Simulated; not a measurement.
# Nb6In2, a composed functional: a self-consistent calculation at fixed positions

Program: an electronic-structure code (development build), plane waves with its own PAW datasets. The cell is strained, with displaced atoms. It was generated, and needn't be a real material.

## Input

Lengths are in Å, energies in eV and positions fractional. Keys for the starting density, mixing and convergence are left out.

```yaml
crystal:
  lattice:
    - [5.240011, 0.064347, -0.065588]
    - [0.064347, 5.323149, 0.032266]
    - [-0.065588, 0.032266, 5.299497]
  atoms:
    - { symbol: Nb, position: [0.242083, 0.969871, 0.491112] }
    - { symbol: Nb, position: [0.513009, 0.74807, 0.003571] }
    - { symbol: Nb, position: [0.735287, 0.002691, 0.519875] }
    - { symbol: Nb, position: [0.495103, 0.248536, 0.955935] }
    - { symbol: Nb, position: [0.016548, 0.527509, 0.744308] }
    - { symbol: Nb, position: [0.965671, 0.482855, 0.248918] }
    - { symbol: In, position: [0.984124, 0.01883, 0.982089] }
    - { symbol: In, position: [0.485923, 0.504599, 0.513103] }
kpoints:
  mp_grid: { grid: [4, 4, 4], shift: [0.5, 0.0, 0.5] }
magnetization:
  spin_polarized: false
scf:
  occupations: { method: gaussian, width: 0.0466 }
  lower_state_search: "off"
hamiltonian:
  pseudopotentials: { kind: paw }
  xc: { exchange: r2scan, correlation: pbe }
basis:
  ecutwfc: 500
```

## Result

- Free energy: -38600.8454 eV per cell, -4825.1057 eV per atom (its zero depends on the PAW datasets)
- Energy extrapolated to zero smearing: -38600.8416 eV per cell
- Valence electrons: 104
- k-points at the start of the run: 32
- Spin: not polarised

Electrons near each atom are the smooth valence density's integral over a sphere (radii in Å: Nb 1.40, In 1.40). The spheres may overlap, only waves up to 11 Å⁻¹ are summed, and the values aren't ionic charges.

| Atom | Electrons |
|---|---|
| Nb 1 | 11.43 |
| Nb 2 | 11.40 |
| Nb 3 | 11.46 |
| Nb 4 | 11.45 |
| Nb 5 | 11.45 |
| Nb 6 | 11.37 |
| In 7 | 11.88 |
| In 8 | 11.91 |

Long-wave Fourier components of the smooth valence density, as its integral over the cell times exp(-iG·r), in electrons:

| h k l | d, Å | Re | Im |
|---|---|---|---|
| 0 1 0 | 5.322 | -0.08 | 1.51 |
| 0 0 1 | 5.298 | -0.64 | 5.44 |
| 1 0 0 | 5.238 | -0.72 | 1.77 |
| 1 1 0 | 3.780 | 2.34 | 0.25 |
| 0 1 1 | 3.779 | 1.78 | -1.56 |
| 1 0 -1 | 3.772 | 0.22 | 4.11 |
| 0 1 -1 | 3.731 | 1.11 | -3.49 |
| 1 -1 0 | 3.688 | -0.13 | 1.50 |
| 1 0 1 | 3.679 | 2.70 | 0.43 |
| 1 1 -1 | 3.090 | 5.85 | -2.29 |
| 1 -1 -1 | 3.065 | 2.33 | -0.40 |
| 1 1 1 | 3.064 | -9.20 | 0.09 |
| 1 -1 1 | 2.990 | 2.80 | 2.38 |
| 0 2 0 | 2.661 | 24.1 | -1.00 |

This state isn't known to be the ground state.
